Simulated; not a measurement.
# BrV12, LDA: a self-consistent calculation at fixed positions

Program: an electronic-structure code (development build), plane waves with its own PAW datasets. The system is an isolated atom, molecule or cluster in a periodic box.

## Input

Lengths are in Å, energies in eV and positions fractional. Keys for the starting density, mixing and convergence are left out.

```yaml
crystal:
  lattice:
    - [12.786244, 0.0, 0.0]
    - [0.0, 13.241205, 0.0]
    - [0.0, 0.0, 13.488535]
  atoms:
    - { symbol: Br, position: [0.501802935, 0.500248903, 0.498816232] }
    - { symbol: V, position: [0.493346556, 0.302266773, 0.562092159] }
    - { symbol: V, position: [0.488458117, 0.520555085, 0.29672431] }
    - { symbol: V, position: [0.666586057, 0.382231528, 0.563229291] }
    - { symbol: V, position: [0.56952208, 0.363230917, 0.358435126] }
    - { symbol: V, position: [0.31302205, 0.445801268, 0.587836127] }
    - { symbol: V, position: [0.340641262, 0.389134711, 0.413982854] }
    - { symbol: V, position: [0.430366469, 0.635382007, 0.639628882] }
    - { symbol: V, position: [0.50905327, 0.478880867, 0.70327569] }
    - { symbol: V, position: [0.334106926, 0.613964324, 0.438270303] }
    - { symbol: V, position: [0.505216753, 0.697733227, 0.438116704] }
    - { symbol: V, position: [0.65943815, 0.609187153, 0.583498884] }
    - { symbol: V, position: [0.68697795, 0.552243516, 0.413226581] }
kpoints:
  mp_grid: { grid: [1, 1, 1], shift: [0.0, 0.0, 0.0] }
magnetization:
  spin_polarized: false
scf:
  occupations: { method: fermi_dirac }
  lower_state_search: "off"
hamiltonian:
  pseudopotentials: { kind: paw }
  xc: lda
total_charge: 1
basis:
  ecutwfc: 420
```

## Result

- Free energy: -36973.9553 eV per cell, -2844.1504 eV per atom (its zero depends on the PAW datasets)
- Energy extrapolated to zero smearing: -36973.2416 eV per cell
- Valence electrons: 162
- k-points at the start of the run: 1
- Spin: not polarised

Electrons near each atom are the smooth valence density's integral over a sphere (radii in Å: Br 1.40, V 1.40). The spheres may overlap, only waves up to 11 Å⁻¹ are summed, and the values aren't ionic charges.

| Atom | Electrons |
|---|---|
| Br 1 | 6.27 |
| V 2 | 11.85 |
| V 3 | 11.84 |
| V 4 | 11.84 |
| V 5 | 11.83 |
| V 6 | 11.83 |
| V 7 | 11.83 |
| V 8 | 11.85 |
| V 9 | 11.84 |
| V 10 | 11.86 |
| V 11 | 11.85 |
| V 12 | 11.85 |
| V 13 | 11.86 |

Long-wave Fourier components of the smooth valence density, as its integral over the cell times exp(-iG·r), in electrons:

| h k l | d, Å | Re | Im |
|---|---|---|---|
| 0 0 1 | 13.489 | -120 | -0.12 |
| 0 1 0 | 13.241 | -118 | -0.57 |
| 1 0 0 | 12.786 | -116 | -0.21 |
| 0 1 1 | 9.449 | 84.4 | 0.34 |
| 0 1 -1 | 9.449 | 84.2 | 0.17 |
| 1 0 1 | 9.280 | 81.4 | 0.17 |
| 1 0 -1 | 9.280 | 81.3 | -0.11 |
| 1 1 0 | 9.198 | 82.2 | 0.52 |
| 1 -1 0 | 9.198 | 80.9 | -0.07 |
| 1 1 1 | 7.599 | -53.7 | -0.12 |
| 1 1 -1 | 7.599 | -53.1 | -0.10 |
| 1 -1 1 | 7.599 | -55.5 | -0.11 |
| 1 -1 -1 | 7.599 | -52.7 | 0.19 |
| 0 0 2 | 6.744 | 37.6 | -0.04 |

This state isn't known to be the ground state.
